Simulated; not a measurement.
# Cs2H6B6, a composed functional: a self-consistent calculation at fixed positions

Program: an electronic-structure code (development build), plane waves with its own PAW datasets. The cell is a known structure type with other elements put in, at an estimated volume, with no exact symmetry. It was generated, and needn't be a real material.

## Input

Lengths are in Å, energies in eV and positions fractional. Keys for the starting density, mixing and convergence are left out.

```yaml
crystal:
  lattice:
    - [0.07147786, 4.58016088, 4.81789962]
    - [4.70480189, 0.08634037, 4.80303711]
    - [4.84032737, 4.70082385, -0.0491851]
  atoms:
    - { symbol: Cs, position: [0.241367, 0.259155, 0.239497] }
    - { symbol: Cs, position: [0.754543, 0.767427, 0.718407] }
    - { symbol: H, position: [0.782688, 0.240268, 0.24116] }
    - { symbol: H, position: [0.224649, 0.756997, 0.253569] }
    - { symbol: H, position: [0.225189, 0.755134, 0.771145] }
    - { symbol: H, position: [0.747878, 0.256673, 0.761151] }
    - { symbol: H, position: [0.253605, 0.228068, 0.754591] }
    - { symbol: H, position: [0.760914, 0.742008, 0.257004] }
    - { symbol: B, position: [0.868953, 0.12896, 0.128096] }
    - { symbol: B, position: [0.131432, 0.889046, 0.095098] }
    - { symbol: B, position: [0.103199, 0.882863, 0.882849] }
    - { symbol: B, position: [0.897639, 0.10704, 0.883796] }
    - { symbol: B, position: [0.100515, 0.124648, 0.865939] }
    - { symbol: B, position: [0.863582, 0.882483, 0.130657] }
kpoints:
  mp_grid: { grid: [4, 4, 3], shift: [0.0, 0.5, 0.5] }
magnetization:
  spin_polarized: false
scf:
  occupations: { method: fermi_dirac, width: 0.0447 }
  lower_state_search: "off"
hamiltonian:
  pseudopotentials: { kind: paw }
  xc: { exchange: { pbe: 0.6, b88: 0.4 }, correlation: pbe }
basis:
  ecutwfc: 420
```

## Result

- Free energy: -12392.3374 eV per cell, -885.1670 eV per atom (its zero depends on the PAW datasets)
- Energy extrapolated to zero smearing: -12392.3374 eV per cell
- Valence electrons: 42
- k-points at the start of the run: 24
- Spin: not polarised

Electrons near each atom are the smooth valence density's integral over a sphere (radii in Å: Cs 1.40, H 0.66, B 1.15). The spheres may overlap, only waves up to 11 Å⁻¹ are summed, and the values aren't ionic charges.

| Atom | Electrons |
|---|---|
| Cs 1 | 6.69 |
| Cs 2 | 6.69 |
| H 3 | 0.88 |
| H 4 | 0.79 |
| H 5 | 0.83 |
| H 6 | 0.75 |
| H 7 | 0.74 |
| H 8 | 0.79 |
| B 9 | 3.98 |
| B 10 | 4.13 |
| B 11 | 4.48 |
| B 12 | 4.65 |
| B 13 | 4.36 |
| B 14 | 3.87 |

Long-wave Fourier components of the smooth valence density, as its integral over the cell times exp(-iG·r), in electrons:

| h k l | d, Å | Re | Im |
|---|---|---|---|
| 0 0 1 | 5.569 | 10.2 | 0.06 |
| 1 1 1 | 5.494 | 11.2 | 0.41 |
| 1 0 0 | 5.377 | 11.8 | 0.39 |
| 0 1 0 | 5.356 | 11.2 | -0.19 |
| 1 1 0 | 4.835 | 0.13 | 0.67 |
| 0 1 1 | 4.733 | -0.02 | -0.25 |
| 1 0 1 | 4.594 | 0.61 | -1.11 |
| 1 0 -1 | 3.405 | 9.62 | -1.32 |
| 1 1 2 | 3.372 | 9.65 | 2.05 |
| 1 2 1 | 3.360 | 9.74 | -0.30 |
| 0 1 -1 | 3.342 | 9.63 | -1.72 |
| 2 1 1 | 3.319 | 9.91 | 0.78 |
| 1 -1 0 | 3.226 | 9.22 | 0.76 |
| 1 1 -1 | 2.924 | 3.36 | -0.56 |

This state isn't known to be the ground state.
